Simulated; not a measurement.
# Mn4Cl2O10, a composed functional: a self-consistent calculation at fixed positions

Program: an electronic-structure code (development build), plane waves with its own PAW datasets. The cell is a known structure type with other elements put in, at an estimated volume. It was generated, and needn't be a real material.

## Input

Lengths are in Å, energies in eV and positions fractional. Keys for the starting density, mixing and convergence are left out.

```yaml
crystal:
  lattice:
    - [5.820061, 0.0, 0.0]
    - [1.529848, 6.522552, 0.0]
    - [-0.226274, -1.416541, 5.452838]
  atoms:
    - { symbol: Mn, position: [0.7499, 0.5008, 0.3925] }
    - { symbol: Mn, position: [0.2501, 0.4992, 0.6075] }
    - { symbol: Mn, position: [0.2647, 0.1869, 0.0214] }
    - { symbol: Mn, position: [0.7353, 0.8131, 0.9786] }
    - { symbol: Cl, position: [0.7518, 0.276, 0.8316] }
    - { symbol: Cl, position: [0.2482, 0.724, 0.1684] }
    - { symbol: O, position: [0.032, 0.14, 0.764] }
    - { symbol: O, position: [0.968, 0.86, 0.236] }
    - { symbol: O, position: [0.612, 0.125, 0.942] }
    - { symbol: O, position: [0.388, 0.875, 0.058] }
    - { symbol: O, position: [0.614, 0.333, 0.581] }
    - { symbol: O, position: [0.386, 0.667, 0.419] }
    - { symbol: O, position: [0.253, 0.498, 0.956] }
    - { symbol: O, position: [0.747, 0.502, 0.044] }
    - { symbol: O, position: [0.112, 0.302, 0.353] }
    - { symbol: O, position: [0.888, 0.698, 0.647] }
kpoints:
  mp_grid: { grid: [3, 3, 4], shift: [0.5, 0.0, 0.0] }
magnetization:
  spin_polarized: false
scf:
  occupations: { method: fermi_dirac }
  lower_state_search: "off"
hamiltonian:
  pseudopotentials: { kind: paw }
  xc: { exchange: rpw86, correlation: none }
basis:
  ecutwfc: 420
```

## Result

- Free energy: -23351.9106 eV per cell, -1459.4944 eV per atom (its zero depends on the PAW datasets)
- Energy extrapolated to zero smearing: -23351.5625 eV per cell
- Valence electrons: 134
- k-points at the start of the run: 19
- Spin: not polarised

Electrons near each atom are the smooth valence density's integral over a sphere (radii in Å: Mn 1.40, Cl 1.28, O 0.95). The spheres may overlap, only waves up to 11 Å⁻¹ are summed, and the values aren't ionic charges.

| Atom | Electrons |
|---|---|
| Mn 1 | 14.59 |
| Mn 2 | 14.59 |
| Mn 3 | 14.59 |
| Mn 4 | 14.59 |
| Cl 5 | 7.65 |
| Cl 6 | 7.65 |
| O 7 | 5.63 |
| O 8 | 5.63 |
| O 9 | 5.72 |
| O 10 | 5.72 |
| O 11 | 5.69 |
| O 12 | 5.69 |
| O 13 | 5.74 |
| O 14 | 5.74 |
| O 15 | 5.55 |
| O 16 | 5.55 |

Long-wave Fourier components of the smooth valence density, as its integral over the cell times exp(-iG·r), in electrons:

| h k l | d, Å | Re | Im |
|---|---|---|---|
| 0 1 0 | 6.313 | -23.6 | 0.00 |
| 1 0 0 | 5.665 | 0.17 | 0.00 |
| 0 0 1 | 5.453 | 16.0 | 0.00 |
| 1 1 0 | 4.788 | -9.39 | 0.00 |
| 0 1 -1 | 4.761 | 19.8 | 0.00 |
| 1 0 1 | 3.966 | -8.56 | 0.00 |
| 1 1 -1 | 3.957 | -3.76 | 0.00 |
| 1 0 -1 | 3.892 | -4.79 | 0.00 |
| 1 -1 0 | 3.811 | 12.5 | 0.00 |
| 0 1 1 | 3.693 | 40.4 | 0.00 |
| 1 -1 1 | 3.397 | -3.54 | 0.00 |
| 1 1 1 | 3.321 | -36.7 | 0.00 |
| 0 2 0 | 3.156 | -4.39 | 0.00 |
| 0 2 -1 | 3.089 | -25.6 | 0.00 |

This state isn't known to be the ground state.
